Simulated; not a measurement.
# AgNMn3, HSE06: a self-consistent calculation at fixed positions

Program: an electronic-structure code (development build), plane waves with its own PAW datasets. The cell matches entry 1509463 of the Crystallography Open Database, at 0.994 times its volume per atom.

## Input

Lengths are in Å, energies in eV and positions fractional. Keys for the starting density, mixing and convergence are left out.

```yaml
crystal:
  lattice:
    - [4.011291, 0.0, 0.0]
    - [0.0, 4.011291, 0.0]
    - [0.0, 0.0, 4.011291]
  atoms:
    - { symbol: Ag, position: [0.0, 0.0, 0.0] }
    - { symbol: "N", position: [0.5, 0.5, 0.5] }
    - { symbol: Mn, position: [0.0, 0.5, 0.5], spin: 4.5 }
    - { symbol: Mn, position: [0.5, 0.0, 0.5], spin: 4.5 }
    - { symbol: Mn, position: [0.5, 0.5, 0.0], spin: 4.5 }
kpoints:
  mp_grid: { grid: [3, 3, 3], shift: [0, 0, 0] }
magnetization:
  spin_polarized: true
scf:
  occupations: { method: fermi_dirac }
hamiltonian:
  pseudopotentials: { kind: paw }
  xc: hse06
basis:
  ecutwfc: 420
```

## Result

The hybrid ran on the mesh above. Its free energy and density were then corrected to a 5×5×5 mesh, by adding the change that a PBE run showed between the two meshes.

- Free energy: -19672.8841 eV per cell, -3934.5768 eV per atom (its zero depends on the PAW datasets)
- Valence electrons: 69
- k-points at the start of the run: 4
- Spin: collinear
- Total spin moment of the cell: about 10.8 μB

Electrons near each atom are the smooth valence density's integral over a sphere (radii in Å: Ag 1.40, N 1.02, Mn 1.40). The spheres may overlap, only waves up to 11 Å⁻¹ are summed, and the values aren't ionic charges. The spin moments are the program's own, from other spheres that don't overlap.

| Atom | Electrons | Spin moment, μB |
|---|---|---|
| Ag 1 | 18.29 | -0.07 |
| N 2 | 5.12 | -0.15 |
| Mn 3 | 14.60 | 3.44 |
| Mn 4 | 14.60 | 3.44 |
| Mn 5 | 14.60 | 3.44 |

Long-wave Fourier components of the smooth valence density, as its integral over the cell times exp(-iG·r), in electrons:

| h k l | d, Å | Re | Im |
|---|---|---|---|
| 0 0 1 | 4.011 | -0.97 | 0.00 |
| 0 1 0 | 4.011 | -0.97 | 0.00 |
| 1 0 0 | 4.011 | -0.97 | 0.00 |
| 0 1 1 | 2.836 | 5.31 | 0.00 |
| 0 1 -1 | 2.836 | 5.31 | 0.00 |
| 1 0 1 | 2.836 | 5.31 | 0.00 |
| 1 0 -1 | 2.836 | 5.31 | 0.00 |
| 1 1 0 | 2.836 | 5.31 | 0.00 |
| 1 -1 0 | 2.836 | 5.31 | 0.00 |
| 1 1 1 | 2.316 | 33.1 | 0.00 |
| 1 1 -1 | 2.316 | 33.1 | 0.00 |
| 1 -1 1 | 2.316 | 33.1 | 0.00 |
| 1 -1 -1 | 2.316 | 33.1 | 0.00 |
| 0 0 2 | 2.006 | 33.1 | 0.00 |

This state isn't known to be the ground state.
